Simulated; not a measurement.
# YbFe2N4, r2SCAN: a self-consistent calculation at fixed positions

Program: an electronic-structure code (development build), plane waves with its own PAW datasets. The cell is a known structure type with other elements put in, at an estimated volume. It was generated, and needn't be a real material.

## Input

Lengths are in Å, energies in eV and positions fractional. Keys for the starting density, mixing and convergence are left out.

```yaml
crystal:
  lattice:
    - [3.520831, 0.0, 0.0]
    - [-1.760416, 3.049132, 0.0]
    - [-1.760416, 1.016374, 8.510455]
  atoms:
    - { symbol: Yb, position: [0.0, 0.0, 0.0] }
    - { symbol: Fe, position: [0.215, 0.785, 0.645] }
    - { symbol: Fe, position: [0.785, 0.215, 0.355] }
    - { symbol: "N", position: [0.2925, 0.7075, 0.8775] }
    - { symbol: "N", position: [0.7075, 0.2925, 0.1225] }
    - { symbol: "N", position: [0.1292, 0.8708, 0.3876] }
    - { symbol: "N", position: [0.8708, 0.1292, 0.6124] }
kpoints:
  mp_grid: { grid: [6, 6, 2], shift: [0.5, 0.5, 0.5] }
magnetization:
  spin_polarized: false
scf:
  occupations: { method: fermi_dirac, width: 0.0536 }
  lower_state_search: standard
hamiltonian:
  pseudopotentials: { kind: paw }
  xc: r2scan
basis:
  ecutwfc: 500
```

## Result

- Free energy: -24313.8509 eV per cell, -3473.4073 eV per atom (its zero depends on the PAW datasets)
- Energy extrapolated to zero smearing: -24313.7999 eV per cell
- Valence electrons: 76
- k-points at the start of the run: 21
- Spin: not polarised

Electrons near each atom are the smooth valence density's integral over a sphere (radii in Å: Yb 1.40, Fe 1.40, N 1.02). The spheres may overlap, only waves up to 11 Å⁻¹ are summed, and the values aren't ionic charges.

| Atom | Electrons |
|---|---|
| Yb 1 | 22.28 |
| Fe 2 | 15.82 |
| Fe 3 | 15.82 |
| N 4 | 4.76 |
| N 5 | 4.76 |
| N 6 | 4.65 |
| N 7 | 4.65 |

Long-wave Fourier components of the smooth valence density, as its integral over the cell times exp(-iG·r), in electrons:

| h k l | d, Å | Re | Im |
|---|---|---|---|
| 0 0 1 | 8.511 | 3.62 | 0.00 |
| 0 0 2 | 4.255 | 14.3 | 0.00 |
| 0 1 0 | 3.028 | 24.2 | 0.00 |
| 1 0 0 | 3.028 | 24.2 | 0.00 |
| 1 -1 -1 | 3.028 | 24.2 | 0.00 |
| 1 0 -1 | 2.966 | -10.3 | 0.00 |
| 1 -1 0 | 2.966 | -10.3 | 0.00 |
| 0 1 1 | 2.966 | -10.3 | 0.00 |
| 0 0 3 | 2.837 | 34.8 | 0.00 |
| 0 1 -1 | 2.751 | 26.1 | 0.00 |
| 1 0 1 | 2.751 | 26.1 | 0.00 |
| 1 -1 -2 | 2.751 | 26.1 | 0.00 |
| 0 1 2 | 2.618 | 24.1 | 0.00 |
| 1 0 -2 | 2.618 | 24.1 | 0.00 |

This state isn't known to be the ground state.
